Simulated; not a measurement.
# Lu2Ga6Si, r2SCANh: a self-consistent calculation at fixed positions

Program: an electronic-structure code (development build), plane waves with its own PAW datasets. The cell is a crystal's, with a point defect. It was generated, and needn't be a real material.

## Input

Lengths are in Å, energies in eV and positions fractional. Keys for the starting density, mixing and convergence are left out.

```yaml
crystal:
  lattice:
    - [8.554317, 0.039312, 0.018248]
    - [0.019656, 4.280061, 0.024148]
    - [0.009124, 0.024148, 4.342212]
  atoms:
    - { symbol: Lu, position: [0.002683, 0.996635, 0.015008] }
    - { symbol: Lu, position: [0.496352, 0.021575, 0.008058] }
    - { symbol: Ga, position: [0.997486, 0.499319, 0.508378] }
    - { symbol: Ga, position: [0.49665, 0.487542, 0.497705] }
    - { symbol: Ga, position: [0.252844, 0.01138, 0.499584] }
    - { symbol: Ga, position: [0.743242, 0.000241, 0.481516] }
    - { symbol: Ga, position: [0.258669, 0.483411, 0.01001] }
    - { symbol: Ga, position: [0.744531, 0.494928, 0.987893] }
    - { symbol: Si, position: [0.720212, 0.416756, 0.525662] }
kpoints:
  mp_grid: { grid: [1, 3, 3], shift: [0, 0, 0] }
magnetization:
  spin_polarized: false
scf:
  occupations: { method: fermi_dirac }
hamiltonian:
  pseudopotentials: { kind: paw }
  xc: r2scanh
basis:
  ecutwfc: 500
```

## Result

The hybrid ran on the mesh above. Its free energy and density were then corrected to a 2×4×4 mesh, by adding the change that an r2SCAN run showed between the two meshes.

- Free energy: -52856.8090 eV per cell, -5872.9788 eV per atom (its zero depends on the PAW datasets)
- Valence electrons: 132
- k-points at the start of the run: 5
- Spin: not polarised

Electrons near each atom are the smooth valence density's integral over a sphere (radii in Å: Lu 1.40, Ga 1.40, Si 1.40). The spheres may overlap, only waves up to 11 Å⁻¹ are summed, and the values aren't ionic charges.

| Atom | Electrons |
|---|---|
| Lu 1 | 22.86 |
| Lu 2 | 22.90 |
| Ga 3 | 12.12 |
| Ga 4 | 12.54 |
| Ga 5 | 11.95 |
| Ga 6 | 12.79 |
| Ga 7 | 11.98 |
| Ga 8 | 12.56 |
| Si 9 | 5.28 |

Long-wave Fourier components of the smooth valence density, as its integral over the cell times exp(-iG·r), in electrons:

| h k l | d, Å | Re | Im |
|---|---|---|---|
| 1 0 0 | 8.554 | -2.47 | 2.37 |
| 0 0 1 | 4.342 | 17.0 | -3.31 |
| 0 1 0 | 4.280 | 17.2 | -6.55 |
| 2 0 0 | 4.277 | 17.2 | 0.09 |
| 1 0 1 | 3.878 | -0.61 | -2.78 |
| 1 0 -1 | 3.865 | 0.66 | -2.42 |
| 1 1 0 | 3.841 | 0.18 | 1.68 |
| 1 -1 0 | 3.813 | 1.31 | -6.49 |
| 0 1 1 | 3.065 | 17.1 | -5.43 |
| 2 0 1 | 3.053 | 17.3 | -0.59 |
| 2 0 -1 | 3.041 | 17.0 | 2.22 |
| 2 1 0 | 3.039 | 16.9 | -1.15 |
| 0 1 -1 | 3.031 | 17.0 | 3.10 |
| 2 -1 0 | 3.011 | 16.7 | -0.63 |

This state isn't known to be the ground state.
